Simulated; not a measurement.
# Mg, PBE: a self-consistent calculation at fixed positions

Program: an electronic-structure code (development build), plane waves with its own PAW datasets. The system is an isolated atom, molecule or cluster in a periodic box.

## Input

Lengths are in Å, energies in eV and positions fractional. Keys for the starting density, mixing and convergence are left out.

```yaml
crystal:
  lattice:
    - [9.069878, 0.0, 0.0]
    - [0.0, 6.834643, 0.0]
    - [0.0, 0.0, 5.33898]
  atoms:
    - { symbol: Mg, position: [0.323868, 0.779633, 0.829391] }
kpoints:
  mp_grid: { grid: [1, 1, 1], shift: [0.0, 0.0, 0.0] }
magnetization:
  spin_polarized: false
scf:
  occupations: { method: fermi_dirac }
  lower_state_search: "off"
hamiltonian:
  pseudopotentials: { kind: paw }
  xc: pbe
basis:
  ecutwfc: 420
```

## Result

- Free energy: -1922.8483 eV per cell, -1922.8483 eV per atom (its zero depends on the PAW datasets)
- Energy extrapolated to zero smearing: -1922.8483 eV per cell
- Valence electrons: 10
- k-points at the start of the run: 1
- Spin: not polarised

Electrons near each atom are the smooth valence density's integral over a sphere (radii in Å: Mg 1.40). The spheres may overlap, only waves up to 11 Å⁻¹ are summed, and the values aren't ionic charges.

| Atom | Electrons |
|---|---|
| Mg 1 | 8.65 |

Long-wave Fourier components of the smooth valence density, as its integral over the cell times exp(-iG·r), in electrons:

| h k l | d, Å | Re | Im |
|---|---|---|---|
| 1 0 0 | 9.070 | -4.21 | -8.42 |
| 0 1 0 | 6.835 | 1.67 | 8.85 |
| 1 1 0 | 5.458 | 6.85 | -5.21 |
| 1 -1 0 | 5.458 | -8.28 | 2.36 |
| 0 0 1 | 5.339 | 4.04 | 7.41 |
| 1 0 1 | 4.601 | 4.65 | -6.68 |
| 1 0 -1 | 4.601 | -8.14 | -0.28 |
| 2 0 0 | 4.535 | -4.94 | 6.59 |
| 0 1 1 | 4.207 | -6.14 | 5.02 |
| 0 1 -1 | 4.207 | 7.55 | 2.44 |
| 1 1 1 | 3.817 | 7.03 | 3.15 |
| 1 1 -1 | 3.817 | -1.16 | -7.62 |
| 1 -1 1 | 3.817 | -5.40 | -5.50 |
| 1 -1 -1 | 3.817 | -1.69 | 7.52 |

This state isn't known to be the ground state.
